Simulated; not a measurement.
# Cs4Ge2Ag4, PBE: a self-consistent calculation at fixed positions

Program: an electronic-structure code (development build), plane waves with its own PAW datasets. The cell is a known structure type with other elements put in, at an estimated volume. It was generated, and needn't be a real material.

## Input

Lengths are in Å, energies in eV and positions fractional. Keys for the starting density, mixing and convergence are left out.

```yaml
crystal:
  lattice:
    - [0.0, 0.0, 6.218893]
    - [7.089598, -3.744785, 3.109446]
    - [7.089598, 3.744785, -3.109446]
  atoms:
    - { symbol: Cs, position: [0.3364, 0.0147, 0.6875] }
    - { symbol: Cs, position: [0.6636, 0.9853, 0.3125] }
    - { symbol: Cs, position: [0.1636, 0.6875, 0.0147] }
    - { symbol: Cs, position: [0.8364, 0.3125, 0.9853] }
    - { symbol: Ge, position: [0.25, 0.5, 0.5] }
    - { symbol: Ge, position: [0.75, 0.5, 0.5] }
    - { symbol: Ag, position: [0.348, 0.7393, 0.4353] }
    - { symbol: Ag, position: [0.652, 0.2607, 0.5647] }
    - { symbol: Ag, position: [0.152, 0.4353, 0.7393] }
    - { symbol: Ag, position: [0.848, 0.5647, 0.2607] }
kpoints:
  mp_grid: { grid: [4, 3, 3], shift: [0.5, 0.5, 0.5] }
magnetization:
  spin_polarized: false
scf:
  occupations: { method: fermi_dirac }
  lower_state_search: "off"
hamiltonian:
  pseudopotentials: { kind: paw }
  xc: pbe
basis:
  ecutwfc: 420
```

## Result

- Free energy: -61630.4924 eV per cell, -6163.0492 eV per atom (its zero depends on the PAW datasets)
- Energy extrapolated to zero smearing: -61630.3977 eV per cell
- Valence electrons: 140
- k-points at the start of the run: 12
- Spin: not polarised

Electrons near each atom are the smooth valence density's integral over a sphere (radii in Å: Cs 1.40, Ge 1.40, Ag 1.40). The spheres may overlap, only waves up to 11 Å⁻¹ are summed, and the values aren't ionic charges.

| Atom | Electrons |
|---|---|
| Cs 1 | 6.71 |
| Cs 2 | 6.71 |
| Cs 3 | 6.71 |
| Cs 4 | 6.71 |
| Ge 5 | 13.65 |
| Ge 6 | 13.65 |
| Ag 7 | 18.33 |
| Ag 8 | 18.33 |
| Ag 9 | 18.33 |
| Ag 10 | 18.33 |

Long-wave Fourier components of the smooth valence density, as its integral over the cell times exp(-iG·r), in electrons:

| h k l | d, Å | Re | Im |
|---|---|---|---|
| 0 1 1 | 7.090 | 49.6 | 0.00 |
| 0 1 0 | 6.622 | -51.4 | 0.00 |
| 0 0 1 | 6.622 | -51.4 | 0.00 |
| 0 2 1 | 3.997 | -28.7 | 0.00 |
| 0 1 2 | 3.997 | -28.7 | 0.00 |
| 1 0 -2 | 3.966 | -28.2 | 0.00 |
| 1 1 1 | 3.966 | -28.2 | 0.00 |
| 1 2 0 | 3.966 | 28.2 | 0.00 |
| 1 -1 -1 | 3.966 | 28.2 | 0.00 |
| 0 1 -1 | 3.745 | -5.85 | 0.00 |
| 0 2 2 | 3.545 | -25.1 | 0.00 |
| 0 2 0 | 3.311 | 13.9 | 0.00 |
| 0 0 2 | 3.311 | 13.9 | 0.00 |
| 1 0 1 | 3.129 | 34.8 | 0.00 |

This state isn't known to be the ground state.
